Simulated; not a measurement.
# F6I2Sn4, a composed functional: a self-consistent calculation at fixed positions

Program: an electronic-structure code (development build), plane waves with its own PAW datasets. The cell matches entry 2106885 of the Crystallography Open Database, at 1.000 times its volume per atom.

## Input

Lengths are in Å, energies in eV and positions fractional. Keys for the starting density, mixing and convergence are left out.

```yaml
crystal:
  lattice:
    - [0.0, 4.371615, 0.0]
    - [6.751949, -2.185807, 0.0]
    - [0.0, 0.0, -9.341313]
  atoms:
    - { symbol: F, position: [0.2085, 0.417, 0.462] }
    - { symbol: F, position: [0.7915, 0.583, 0.962] }
    - { symbol: F, position: [0.2085, 0.417, 0.038] }
    - { symbol: F, position: [0.7915, 0.583, 0.538] }
    - { symbol: I, position: [0.0167, 0.0334, 0.75] }
    - { symbol: I, position: [0.9833, 0.9666, 0.25] }
    - { symbol: F, position: [0.2887, 0.5774, 0.75] }
    - { symbol: F, position: [0.7113, 0.4226, 0.25] }
    - { symbol: Sn, position: [0.362, 0.724, 0.5641] }
    - { symbol: Sn, position: [0.638, 0.276, 0.0641] }
    - { symbol: Sn, position: [0.362, 0.724, 0.9359] }
    - { symbol: Sn, position: [0.638, 0.276, 0.4359] }
kpoints:
  mp_grid: { grid: [4, 3, 2], shift: [0.0, 0.5, 0.0] }
magnetization:
  spin_polarized: false
scf:
  occupations: { method: fermi_dirac, width: 0.0613 }
  lower_state_search: "off"
hamiltonian:
  pseudopotentials: { kind: paw }
  xc: { exchange: r2scan, correlation: pbe }
basis:
  ecutwfc: 500
```

## Result

- Free energy: -44071.7660 eV per cell, -3672.6472 eV per atom (its zero depends on the PAW datasets)
- Energy extrapolated to zero smearing: -44071.7660 eV per cell
- Valence electrons: 132
- k-points at the start of the run: 14
- Spin: not polarised

Electrons near each atom are the smooth valence density's integral over a sphere (radii in Å: F 0.96, I 1.40, Sn 1.40). The spheres may overlap, only waves up to 11 Å⁻¹ are summed, and the values aren't ionic charges.

| Atom | Electrons |
|---|---|
| F 1 | 6.74 |
| F 2 | 6.74 |
| F 3 | 6.74 |
| F 4 | 6.74 |
| I 5 | 15.09 |
| I 6 | 15.09 |
| F 7 | 6.83 |
| F 8 | 6.83 |
| Sn 9 | 12.06 |
| Sn 10 | 12.06 |
| Sn 11 | 12.06 |
| Sn 12 | 12.06 |

Long-wave Fourier components of the smooth valence density, as the integral over the cell of the density times exp(-iG·r), in electrons:

| h k l | d, Å | Re | Im |
|---|---|---|---|
| 0 1 0 | 6.752 | -13.0 | 0.00 |
| 0 1 1 | 5.472 | -20.6 | 0.00 |
| 0 1 -1 | 5.472 | 20.6 | 0.00 |
| 0 0 2 | 4.671 | 12.7 | 0.00 |
| 1 0 0 | 4.159 | 2.69 | 0.00 |
| 1 -1 0 | 4.159 | 2.69 | 0.00 |
| 0 1 2 | 3.841 | -35.9 | 0.00 |
| 0 1 -2 | 3.841 | -35.9 | 0.00 |
| 1 0 1 | 3.800 | 19.9 | 0.00 |
| 1 0 -1 | 3.800 | -19.9 | 0.00 |
| 1 -1 1 | 3.800 | -19.9 | 0.00 |
| 1 -1 -1 | 3.800 | 19.9 | 0.00 |
| 0 2 0 | 3.376 | 5.11 | 0.00 |
| 0 2 1 | 3.175 | 26.5 | 0.00 |

This state isn't known to be the ground state.
